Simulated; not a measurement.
# FeF6RbK, r2SCAN: a self-consistent calculation at fixed positions

Program: an electronic-structure code (development build), plane waves with its own PAW datasets. The cell is a crystal's, with a point defect. It was generated, and needn't be a real material.

## Input

Lengths are in Å, energies in eV and positions fractional. Keys for the starting density, mixing and convergence are left out.

```yaml
crystal:
  lattice:
    - [0.122606, 4.325923, 4.47103]
    - [4.27382, 0.048914, 4.544723]
    - [4.425665, 4.551461, -0.102932]
  atoms:
    - { symbol: Fe, position: [0.99098, 0.00149, 0.996317] }
    - { symbol: F, position: [0.794713, 0.223314, 0.208512] }
    - { symbol: F, position: [0.22521, 0.75228, 0.227355] }
    - { symbol: F, position: [0.216642, 0.804186, 0.772916] }
    - { symbol: F, position: [0.780735, 0.225485, 0.796797] }
    - { symbol: F, position: [0.202833, 0.245269, 0.780559] }
    - { symbol: F, position: [0.770178, 0.80287, 0.212179] }
    - { symbol: Rb, position: [0.233892, 0.243512, 0.249872] }
    - { symbol: K, position: [0.470501, 0.492927, 0.514789] }
kpoints:
  mp_grid: { grid: [4, 4, 4], shift: [0.5, 0.5, 0.5] }
magnetization:
  spin_polarized: false
scf:
  occupations: { method: cold, width: 0.0208 }
  lower_state_search: "off"
hamiltonian:
  pseudopotentials: { kind: paw }
  xc: r2scan
total_charge: 2
basis:
  ecutwfc: 500
```

## Result

- Free energy: -14166.4981 eV per cell, -1574.0553 eV per atom (its zero depends on the PAW datasets)
- Energy extrapolated to zero smearing: -14166.4973 eV per cell
- Valence electrons: 74
- k-points at the start of the run: 32
- Spin: not polarised

Electrons near each atom are the smooth valence density's integral over a sphere (radii in Å: Fe 1.40, F 0.96, Rb 1.40, K 1.40). The spheres may overlap, only waves up to 11 Å⁻¹ are summed, and the values aren't ionic charges.

| Atom | Electrons |
|---|---|
| Fe 1 | 16.23 |
| F 2 | 6.53 |
| F 3 | 6.49 |
| F 4 | 6.55 |
| F 5 | 6.54 |
| F 6 | 6.49 |
| F 7 | 6.50 |
| Rb 8 | 7.40 |
| K 9 | 7.87 |

Long-wave Fourier components of the smooth valence density, as its integral over the cell times exp(-iG·r), in electrons:

| h k l | d, Å | Re | Im |
|---|---|---|---|
| 0 0 1 | 5.285 | 14.7 | -5.63 |
| 1 1 1 | 5.131 | 14.4 | 5.95 |
| 0 1 0 | 5.040 | 13.3 | -7.40 |
| 1 0 0 | 4.934 | 15.2 | -6.78 |
| 1 1 0 | 4.557 | 26.7 | 1.15 |
| 1 0 1 | 4.405 | 26.6 | 3.72 |
| 0 1 1 | 4.282 | 26.7 | -1.73 |
| 0 1 -1 | 3.231 | 11.6 | -0.82 |
| 1 1 2 | 3.172 | 12.4 | 2.72 |
| 1 0 -1 | 3.128 | 11.8 | 3.22 |
| 1 2 1 | 3.113 | 11.6 | 6.38 |
| 2 1 1 | 3.107 | 11.4 | 3.06 |
| 1 -1 0 | 2.978 | 10.8 | 4.65 |
| 1 1 -1 | 2.774 | 3.96 | -4.56 |

This state isn't known to be the ground state.
